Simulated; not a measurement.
# Pd4Au4I4, LDA: a self-consistent calculation at fixed positions

Program: an electronic-structure code (development build), plane waves with its own PAW datasets. The cell is a known structure type with other elements put in, at an estimated volume. It was generated, and needn't be a real material.

## Input

Lengths are in Å, energies in eV and positions fractional. Keys for the starting density, mixing and convergence are left out.

```yaml
crystal:
  lattice:
    - [6.84483604, 0.0, 0.0]
    - [0.0, 7.13611349, 0.0]
    - [-1.90167181, 0.0, 6.51883361]
  atoms:
    - { symbol: Pd, position: [0.672, 0.1301, 0.991] }
    - { symbol: Pd, position: [0.328, 0.6301, 0.509] }
    - { symbol: Pd, position: [0.328, 0.8699, 0.009] }
    - { symbol: Pd, position: [0.672, 0.3699, 0.491] }
    - { symbol: Au, position: [0.4654, 0.1395, 0.237] }
    - { symbol: Au, position: [0.5346, 0.6395, 0.263] }
    - { symbol: Au, position: [0.5346, 0.8605, 0.763] }
    - { symbol: Au, position: [0.4654, 0.3605, 0.737] }
    - { symbol: I, position: [0.1758, 0.0857, 0.3892] }
    - { symbol: I, position: [0.8242, 0.5857, 0.1108] }
    - { symbol: I, position: [0.8242, 0.9143, 0.6108] }
    - { symbol: I, position: [0.1758, 0.4143, 0.8892] }
kpoints:
  mp_grid: { grid: [3, 3, 3], shift: [0.5, 0.0, 0.5] }
magnetization:
  spin_polarized: false
scf:
  occupations: { method: fermi_dirac }
  lower_state_search: "off"
hamiltonian:
  pseudopotentials: { kind: paw }
  xc: lda
basis:
  ecutwfc: 420
```

## Result

- Free energy: -108254.0753 eV per cell, -9021.1729 eV per atom (its zero depends on the PAW datasets)
- Energy extrapolated to zero smearing: -108253.9514 eV per cell
- Valence electrons: 216
- k-points at the start of the run: 10
- Spin: not polarised

Electrons near each atom are the smooth valence density's integral over a sphere (radii in Å: Pd 1.40, Au 1.40, I 1.40). The spheres may overlap, only waves up to 11 Å⁻¹ are summed, and the values aren't ionic charges.

| Atom | Electrons |
|---|---|
| Pd 1 | 17.29 |
| Pd 2 | 17.29 |
| Pd 3 | 17.29 |
| Pd 4 | 17.29 |
| Au 5 | 18.06 |
| Au 6 | 18.06 |
| Au 7 | 18.06 |
| Au 8 | 18.06 |
| I 9 | 15.06 |
| I 10 | 15.06 |
| I 11 | 15.06 |
| I 12 | 15.06 |

Long-wave Fourier components of the smooth valence density, as its integral over the cell times exp(-iG·r), in electrons:

| h k l | d, Å | Re | Im |
|---|---|---|---|
| 1 0 0 | 6.571 | -70.3 | 0.00 |
| 1 1 0 | 4.834 | 3.45 | 0.00 |
| 1 -1 0 | 4.834 | -3.45 | 0.00 |
| 0 1 1 | 4.813 | 8.62 | 0.00 |
| 0 1 -1 | 4.813 | 8.62 | 0.00 |
| 1 1 -1 | 4.333 | -1.39 | 0.00 |
| 1 -1 -1 | 4.333 | -1.39 | 0.00 |
| 0 2 0 | 3.568 | 8.81 | 0.00 |
| 1 1 1 | 3.549 | -64.7 | 0.00 |
| 1 -1 1 | 3.549 | -64.7 | 0.00 |
| 1 0 -2 | 3.312 | -2.73 | 0.00 |
| 2 0 0 | 3.285 | -7.50 | 0.00 |
| 0 0 2 | 3.259 | 7.34 | 0.00 |
| 1 2 0 | 3.136 | 18.8 | 0.00 |

This state isn't known to be the ground state.
